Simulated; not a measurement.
# Co4B12Cd4, r2SCAN: a self-consistent calculation at fixed positions

Program: an electronic-structure code (development build), plane waves with its own PAW datasets. The cell is a slab in vacuum. It was generated, and needn't be a real material.

## Input

Lengths are in Å, energies in eV and positions fractional. Keys for the starting density, mixing and convergence are left out.

```yaml
crystal:
  lattice:
    - [9.364161, 0.0, 0.0]
    - [0.492183, -3.093818, 0.0]
    - [0.0, 0.0, 18.236799]
  atoms:
    - { symbol: Co, position: [0.593421, 0.215752, 0.142109] }
    - { symbol: Co, position: [0.581696, 0.260676, 0.314841] }
    - { symbol: Co, position: [0.391022, 0.812565, 0.050634] }
    - { symbol: Co, position: [0.425037, 0.845778, 0.221347] }
    - { symbol: B, position: [0.691617, 0.675524, 0.136593] }
    - { symbol: B, position: [0.679942, 0.668174, 0.311131] }
    - { symbol: B, position: [0.318275, 0.331759, 0.03669] }
    - { symbol: B, position: [0.291438, 0.411571, 0.225611] }
    - { symbol: Cd, position: [0.1312, 0.944825, 0.140774] }
    - { symbol: Cd, position: [0.151691, 0.032595, 0.313387] }
    - { symbol: Cd, position: [0.881966, 0.041268, 0.044377] }
    - { symbol: Cd, position: [0.864642, 0.131304, 0.226165] }
    - { symbol: B, position: [0.339057, 0.349356, 0.138979] }
    - { symbol: B, position: [0.36518, 0.375201, 0.323451] }
    - { symbol: B, position: [0.656979, 0.721419, 0.052068] }
    - { symbol: B, position: [0.656919, 0.723475, 0.224334] }
    - { symbol: B, position: [0.938717, 0.566896, 0.141421] }
    - { symbol: B, position: [0.955101, 0.615315, 0.318568] }
    - { symbol: B, position: [0.029311, 0.501664, 0.050661] }
    - { symbol: B, position: [0.045751, 0.502053, 0.228695] }
kpoints:
  mp_grid: { grid: [2, 6, 1], shift: [0.0, 0.0, 0.0] }
magnetization:
  spin_polarized: false
scf:
  occupations: { method: fermi_dirac }
  lower_state_search: "off"
hamiltonian:
  pseudopotentials: { kind: paw }
  xc: r2scan
basis:
  ecutwfc: 500
```

## Result

- Free energy: -55451.0898 eV per cell, -2772.5545 eV per atom (its zero depends on the PAW datasets)
- Energy extrapolated to zero smearing: -55450.9091 eV per cell
- Valence electrons: 184
- k-points at the start of the run: 8
- Spin: not polarised

Electrons near each atom are the smooth valence density's integral over a sphere (radii in Å: Co 1.39, B 1.15, Cd 1.40). The spheres may overlap, only waves up to 11 Å⁻¹ are summed, and the values aren't ionic charges.

| Atom | Electrons |
|---|---|
| Co 1 | 17.50 |
| Co 2 | 17.30 |
| Co 3 | 17.36 |
| Co 4 | 17.16 |
| B 5 | 3.86 |
| B 6 | 3.47 |
| B 7 | 3.43 |
| B 8 | 3.22 |
| Cd 9 | 19.14 |
| Cd 10 | 18.98 |
| Cd 11 | 19.16 |
| Cd 12 | 19.22 |
| B 13 | 3.09 |
| B 14 | 2.54 |
| B 15 | 2.72 |
| B 16 | 3.39 |
| B 17 | 3.11 |
| B 18 | 2.51 |
| B 19 | 2.85 |
| B 20 | 3.13 |

Long-wave Fourier components of the smooth valence density, as its integral over the cell times exp(-iG·r), in electrons:

| h k l | d, Å | Re | Im |
|---|---|---|---|
| 0 0 1 | 18.237 | 61.4 | -135 |
| 1 0 0 | 9.248 | -4.58 | -2.37 |
| 0 0 2 | 9.118 | -43.7 | -49.0 |
| 1 0 1 | 8.248 | -0.67 | 7.93 |
| 1 0 -1 | 8.248 | 4.21 | -2.98 |
| 1 0 2 | 6.493 | 8.13 | 0.35 |
| 1 0 -2 | 6.493 | 2.70 | 1.46 |
| 0 0 3 | 6.079 | 8.81 | -0.48 |
| 1 0 3 | 5.080 | -2.69 | -4.53 |
| 1 0 -3 | 5.080 | 4.73 | -1.02 |
| 2 0 0 | 4.624 | 15.7 | 1.27 |
| 0 0 4 | 4.559 | 7.36 | -34.5 |
| 2 0 1 | 4.482 | -5.82 | 13.3 |
| 2 0 -1 | 4.482 | 17.9 | 36.8 |

This state isn't known to be the ground state.
